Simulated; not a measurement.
# Cd2Rh4O8, a composed functional: a self-consistent calculation at fixed positions

Program: an electronic-structure code (development build), plane waves with its own PAW datasets. The cell is strained, with displaced atoms. It was generated, and needn't be a real material.

## Input

Lengths are in Å, energies in eV and positions fractional. Keys for the starting density, mixing and convergence are left out.

```yaml
crystal:
  lattice:
    - [-0.000534, 4.204913, 4.245012]
    - [4.350193, -0.091454, 4.335932]
    - [4.353185, 4.298824, -0.094446]
  atoms:
    - { symbol: Cd, position: [0.003327, 0.026811, 0.978889] }
    - { symbol: Cd, position: [0.243751, 0.261718, 0.240818] }
    - { symbol: Rh, position: [0.589075, 0.634499, 0.629132] }
    - { symbol: Rh, position: [0.111152, 0.629626, 0.623335] }
    - { symbol: Rh, position: [0.637179, 0.606558, 0.131714] }
    - { symbol: Rh, position: [0.606822, 0.155308, 0.633883] }
    - { symbol: O, position: [0.399683, 0.389508, 0.376108] }
    - { symbol: O, position: [0.41235, 0.857662, 0.855509] }
    - { symbol: O, position: [0.411193, 0.37656, 0.833917] }
    - { symbol: O, position: [0.869866, 0.428603, 0.849827] }
    - { symbol: O, position: [0.830195, 0.397756, 0.388484] }
    - { symbol: O, position: [0.852201, 0.851988, 0.871467] }
    - { symbol: O, position: [0.395934, 0.81645, 0.387735] }
    - { symbol: O, position: [0.827131, 0.866423, 0.431271] }
kpoints:
  mp_grid: { grid: [4, 4, 4], shift: [0.0, 0.0, 0.0] }
magnetization:
  spin_polarized: false
scf:
  occupations: { method: fermi_dirac }
  lower_state_search: "off"
hamiltonian:
  pseudopotentials: { kind: paw }
  xc: { exchange: r2scan, correlation: pbe }
basis:
  ecutwfc: 500
```

## Result

- Free energy: -46736.3722 eV per cell, -3338.3123 eV per atom (its zero depends on the PAW datasets)
- Energy extrapolated to zero smearing: -46736.3708 eV per cell
- Valence electrons: 156
- k-points at the start of the run: 36
- Spin: not polarised

Electrons near each atom are the smooth valence density's integral over a sphere (radii in Å: Cd 1.40, Rh 1.40, O 0.95). The spheres may overlap, only waves up to 11 Å⁻¹ are summed, and the values aren't ionic charges.

| Atom | Electrons |
|---|---|
| Cd 1 | 18.99 |
| Cd 2 | 18.99 |
| Rh 3 | 17.02 |
| Rh 4 | 16.63 |
| Rh 5 | 16.82 |
| Rh 6 | 16.81 |
| O 7 | 5.79 |
| O 8 | 5.75 |
| O 9 | 5.90 |
| O 10 | 5.82 |
| O 11 | 5.81 |
| O 12 | 5.74 |
| O 13 | 5.80 |
| O 14 | 5.69 |

Long-wave Fourier components of the smooth valence density, as its integral over the cell times exp(-iG·r), in electrons:

| h k l | d, Å | Re | Im |
|---|---|---|---|
| 0 0 1 | 5.072 | -5.92 | 9.72 |
| 0 1 0 | 5.067 | -11.5 | 2.89 |
| 1 0 0 | 4.926 | -9.43 | 6.21 |
| 1 1 1 | 4.926 | -8.79 | -5.51 |
| 0 1 1 | 4.352 | 0.79 | -0.40 |
| 1 1 0 | 4.335 | 1.61 | -2.68 |
| 1 0 1 | 4.295 | 4.08 | 0.17 |
| 0 1 -1 | 3.119 | 28.5 | -7.50 |
| 1 0 -1 | 3.072 | 28.5 | 0.12 |
| 1 2 1 | 3.070 | 29.2 | 0.22 |
| 1 1 2 | 3.058 | 27.8 | 1.03 |
| 1 -1 0 | 3.056 | 28.1 | 0.06 |
| 2 1 1 | 2.987 | 28.4 | -7.23 |
| 1 1 -1 | 2.645 | 22.4 | -28.1 |

This state isn't known to be the ground state.
